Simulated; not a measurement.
# SnSe4Cu2Hg, r2SCAN: a self-consistent calculation at fixed positions

Program: an electronic-structure code (development build), plane waves with its own PAW datasets. The cell is strained, with displaced atoms. It was generated, and needn't be a real material.

## Input

Lengths are in Å, energies in eV and positions fractional. Keys for the starting density, mixing and convergence are left out.

```yaml
crystal:
  lattice:
    - [0.05098, 5.767951, -0.039067]
    - [6.109801, 0.05098, 0.086379]
    - [2.995788, 2.947729, -5.655127]
  atoms:
    - { symbol: Sn, position: [0.458534, 0.560039, 0.013081] }
    - { symbol: Se, position: [0.342006, 0.41948, 0.737812] }
    - { symbol: Se, position: [0.634209, 0.164387, 0.29117] }
    - { symbol: Se, position: [0.873426, 0.881513, 0.730957] }
    - { symbol: Se, position: [0.115129, 0.616649, 0.275136] }
    - { symbol: Cu, position: [0.798432, 0.29209, 0.490728] }
    - { symbol: Cu, position: [0.253927, 0.748439, 0.510519] }
    - { symbol: Hg, position: [0.98285, 0.053594, 0.988995] }
kpoints:
  mp_grid: { grid: [4, 4, 3], shift: [0.5, 0.0, 0.5] }
magnetization:
  spin_polarized: false
scf:
  occupations: { method: fermi_dirac }
  lower_state_search: "off"
hamiltonian:
  pseudopotentials: { kind: paw }
  xc: r2scan
basis:
  ecutwfc: 500
```

## Result

- Free energy: -55042.0566 eV per cell, -6880.2571 eV per atom (its zero depends on the PAW datasets)
- Energy extrapolated to zero smearing: -55042.0527 eV per cell
- Valence electrons: 136
- k-points at the start of the run: 24
- Spin: not polarised

Electrons near each atom are the smooth valence density's integral over a sphere (radii in Å: Sn 1.40, Se 1.40, Cu 1.40, Hg 1.40). The spheres may overlap, only waves up to 11 Å⁻¹ are summed, and the values aren't ionic charges.

| Atom | Electrons |
|---|---|
| Sn 1 | 12.40 |
| Se 2 | 15.19 |
| Se 3 | 15.04 |
| Se 4 | 15.12 |
| Se 5 | 15.47 |
| Cu 6 | 18.65 |
| Cu 7 | 18.61 |
| Hg 8 | 18.64 |

Long-wave Fourier components of the smooth valence density, as the integral over the cell of the density times exp(-iG·r), in electrons:

| h k l | d, Å | Re | Im |
|---|---|---|---|
| 0 0 1 | 5.677 | -14.7 | 0.87 |
| 0 1 0 | 5.445 | -4.42 | -0.84 |
| 0 1 1 | 5.314 | 3.21 | 2.50 |
| 1 0 1 | 5.171 | 5.79 | 0.68 |
| 1 0 0 | 5.113 | 13.8 | -2.35 |
| 1 1 1 | 4.230 | -7.46 | -3.80 |
| 1 -1 0 | 4.157 | -12.1 | 17.9 |
| 1 1 0 | 3.408 | 53.9 | 33.7 |
| 1 -1 1 | 3.403 | 44.4 | 54.9 |
| 1 1 2 | 3.376 | 43.5 | -55.1 |
| 1 -1 -1 | 3.307 | 60.1 | -34.3 |
| 0 1 -1 | 3.260 | 13.7 | -3.81 |
| 1 0 2 | 3.184 | 0.20 | 1.60 |
| 0 1 2 | 3.176 | 13.3 | 0.84 |

This state isn't known to be the ground state.
